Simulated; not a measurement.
# B4Ba2, PBE: a self-consistent calculation at fixed positions

Program: an electronic-structure code (development build), plane waves with its own PAW datasets. The cell is a known structure type with other elements put in, at an estimated volume. It was generated, and needn't be a real material.

## Input

Lengths are in Å, energies in eV and positions fractional. Keys for the starting density, mixing and convergence are left out.

```yaml
crystal:
  lattice:
    - [0.0, 4.232302, 0.0]
    - [4.232302, 0.0, 0.0]
    - [2.116151, 2.116151, -6.539257]
  atoms:
    - { symbol: B, position: [0.41678, 0.41678, 0.16644] }
    - { symbol: B, position: [0.16678, 0.66678, 0.66644] }
    - { symbol: B, position: [0.33322, 0.83322, 0.33356] }
    - { symbol: B, position: [0.58322, 0.58322, 0.83356] }
    - { symbol: Ba, position: [0.0, 0.0, 0.0] }
    - { symbol: Ba, position: [0.75, 0.25, 0.5] }
kpoints:
  mp_grid: { grid: [5, 5, 3], shift: [0.0, 0.0, 0.5] }
magnetization:
  spin_polarized: false
scf:
  occupations: { method: gaussian, width: 0.1912 }
  lower_state_search: "off"
hamiltonian:
  pseudopotentials: { kind: paw }
  xc: pbe
basis:
  ecutwfc: 420
```

## Result

- Free energy: -12516.8649 eV per cell, -2086.1441 eV per atom (its zero depends on the PAW datasets)
- Energy extrapolated to zero smearing: -12516.8114 eV per cell
- Valence electrons: 32
- k-points at the start of the run: 24
- Spin: not polarised

Electrons near each atom are the smooth valence density's integral over a sphere (radii in Å: B 1.15, Ba 1.40). The spheres may overlap, only waves up to 11 Å⁻¹ are summed, and the values aren't ionic charges.

| Atom | Electrons |
|---|---|
| B 1 | 2.29 |
| B 2 | 2.29 |
| B 3 | 2.29 |
| B 4 | 2.29 |
| Ba 5 | 7.44 |
| Ba 6 | 7.44 |

Long-wave Fourier components of the smooth valence density, as its integral over the cell times exp(-iG·r), in electrons:

| h k l | d, Å | Re | Im |
|---|---|---|---|
| 0 1 0 | 4.027 | 1.93 | -1.93 |
| 0 1 1 | 4.027 | 1.92 | 1.92 |
| 1 0 0 | 4.027 | 1.93 | 1.93 |
| 1 0 1 | 4.027 | 1.92 | -1.92 |
| 0 0 2 | 3.270 | 4.92 | 0.00 |
| 0 1 2 | 3.037 | 3.53 | -3.53 |
| 0 1 -1 | 3.037 | 3.53 | 3.53 |
| 1 0 2 | 3.037 | 3.53 | 3.53 |
| 1 0 -1 | 3.037 | 3.53 | -3.53 |
| 1 1 0 | 2.721 | 7.80 | 0.00 |
| 1 1 2 | 2.721 | 7.80 | 0.00 |
| 1 -1 1 | 2.721 | 7.80 | 0.00 |
| 1 -1 -1 | 2.721 | 7.80 | 0.00 |
| 0 1 3 | 2.225 | 2.54 | 2.54 |

This state isn't known to be the ground state.
